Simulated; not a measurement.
# Rb3Cl6Sc, PBE: a self-consistent calculation at fixed positions

Program: an electronic-structure code (development build), plane waves with its own PAW datasets. The cell matches entry 7700433 of the Crystallography Open Database, at 1.038 times its volume per atom.

## Input

Lengths are in Å, energies in eV and positions fractional. Keys for the starting density, mixing and convergence are left out.

```yaml
crystal:
  lattice:
    - [0.0, 5.410137, 5.410137]
    - [5.410137, 0.0, 5.410137]
    - [5.410137, 5.410137, 0.0]
  atoms:
    - { symbol: Rb, position: [0.25, 0.25, 0.25] }
    - { symbol: Rb, position: [0.75, 0.75, 0.75] }
    - { symbol: Rb, position: [0.5, 0.5, 0.5] }
    - { symbol: Cl, position: [0.2299, 0.7701, 0.7701] }
    - { symbol: Cl, position: [0.7701, 0.2299, 0.7701] }
    - { symbol: Cl, position: [0.7701, 0.2299, 0.2299] }
    - { symbol: Cl, position: [0.2299, 0.7701, 0.2299] }
    - { symbol: Cl, position: [0.7701, 0.7701, 0.2299] }
    - { symbol: Cl, position: [0.2299, 0.2299, 0.7701] }
    - { symbol: Sc, position: [0.0, 0.0, 0.0] }
kpoints:
  mp_grid: { grid: [3, 3, 3], shift: [0.0, 0.0, 0.0] }
magnetization:
  spin_polarized: false
scf:
  occupations: { method: fermi_dirac, width: 0.0747 }
  lower_state_search: "off"
hamiltonian:
  pseudopotentials: { kind: paw }
  xc: pbe
basis:
  ecutwfc: 420
```

## Result

- Free energy: -18435.0178 eV per cell, -1843.5018 eV per atom (its zero depends on the PAW datasets)
- Energy extrapolated to zero smearing: -18435.0178 eV per cell
- Valence electrons: 80
- k-points at the start of the run: 4
- Spin: not polarised

Electrons near each atom are the smooth valence density's integral over a sphere (radii in Å: Rb 1.40, Cl 1.28, Sc 1.40). The spheres may overlap, only waves up to 11 Å⁻¹ are summed, and the values aren't ionic charges.

| Atom | Electrons |
|---|---|
| Rb 1 | 7.42 |
| Rb 2 | 7.42 |
| Rb 3 | 7.56 |
| Cl 4 | 6.25 |
| Cl 5 | 6.25 |
| Cl 6 | 6.25 |
| Cl 7 | 6.25 |
| Cl 8 | 6.25 |
| Cl 9 | 6.25 |
| Sc 10 | 9.58 |

Long-wave Fourier components of the smooth valence density, as its integral over the cell times exp(-iG·r), in electrons:

| h k l | d, Å | Re | Im |
|---|---|---|---|
| 0 0 1 | 6.247 | 6.58 | 0.00 |
| 0 1 0 | 6.247 | 6.58 | 0.00 |
| 1 0 0 | 6.247 | 6.58 | 0.00 |
| 1 1 1 | 6.247 | 6.58 | 0.00 |
| 0 1 1 | 5.410 | 14.1 | 0.00 |
| 1 0 1 | 5.410 | 14.1 | 0.00 |
| 1 1 0 | 5.410 | 14.1 | 0.00 |
| 0 1 -1 | 3.825 | 14.7 | 0.00 |
| 1 0 -1 | 3.825 | 14.7 | 0.00 |
| 1 1 2 | 3.825 | 14.7 | 0.00 |
| 1 2 1 | 3.825 | 14.7 | 0.00 |
| 1 -1 0 | 3.825 | 14.7 | 0.00 |
| 2 1 1 | 3.825 | 14.7 | 0.00 |
| 0 1 2 | 3.262 | 1.04 | 0.00 |

This state isn't known to be the ground state.
